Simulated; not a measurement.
# Yb2Cu2Si2, r2SCAN: a self-consistent calculation at fixed positions

Program: an electronic-structure code (development build), plane waves with its own PAW datasets. The cell matches entry 1542221 of the Crystallography Open Database, at 1.046 times its volume per atom.

## Input

Lengths are in Å, energies in eV and positions fractional. Keys for the starting density, mixing and convergence are left out.

```yaml
crystal:
  lattice:
    - [4.1920743, 0.0, 0.0]
    - [-2.09603715, 3.63043784, 0.0]
    - [0.0, 0.0, 7.25746519]
  atoms:
    - { symbol: Yb, position: [0.0, 0.0, 0.0] }
    - { symbol: Yb, position: [0.0, 0.0, 0.5] }
    - { symbol: Cu, position: [0.3333, 0.6667, 0.25] }
    - { symbol: Cu, position: [0.6666, 0.3333, 0.75] }
    - { symbol: Si, position: [0.3333, 0.6667, 0.75] }
    - { symbol: Si, position: [0.6666, 0.3333, 0.25] }
kpoints:
  mp_grid: { grid: [5, 5, 3], shift: [0.0, 0.0, 0.0] }
magnetization:
  spin_polarized: false
scf:
  occupations: { method: fermi_dirac, width: 0.029 }
  lower_state_search: standard
hamiltonian:
  pseudopotentials: { kind: paw }
  xc: r2scan
basis:
  ecutwfc: 500
```

## Result

- Free energy: -42155.5286 eV per cell, -7025.9214 eV per atom (its zero depends on the PAW datasets)
- Energy extrapolated to zero smearing: -42155.5152 eV per cell
- Valence electrons: 94
- k-points at the start of the run: 18
- Spin: not polarised

Electrons near each atom are the smooth valence density's integral over a sphere (radii in Å: Yb 1.40, Cu 1.40, Si 1.40). The spheres may overlap, only waves up to 11 Å⁻¹ are summed, and the values aren't ionic charges.

| Atom | Electrons |
|---|---|
| Yb 1 | 22.07 |
| Yb 2 | 22.07 |
| Cu 3 | 18.82 |
| Cu 4 | 18.82 |
| Si 5 | 3.46 |
| Si 6 | 3.46 |

Long-wave Fourier components of the smooth valence density, as its integral over the cell times exp(-iG·r), in electrons:

| h k l | d, Å | Re | Im |
|---|---|---|---|
| 1 0 0 | 3.630 | 18.8 | -0.01 |
| 1 -1 0 | 3.630 | 18.8 | -0.01 |
| 0 1 0 | 3.630 | 18.8 | 0.00 |
| 0 0 2 | 3.629 | 1.42 | 0.00 |
| 1 0 1 | 3.247 | -23.8 | -0.01 |
| 1 0 -1 | 3.247 | 23.8 | 0.01 |
| 1 -1 1 | 3.247 | 23.8 | 0.01 |
| 1 -1 -1 | 3.247 | -23.8 | -0.01 |
| 0 1 1 | 3.247 | 23.8 | 0.00 |
| 0 1 -1 | 3.247 | -23.8 | 0.00 |
| 1 0 2 | 2.567 | 43.7 | 0.00 |
| 1 0 -2 | 2.567 | 43.7 | 0.00 |
| 1 -1 2 | 2.567 | 43.7 | 0.00 |
| 1 -1 -2 | 2.567 | 43.7 | 0.00 |

This state isn't known to be the ground state.
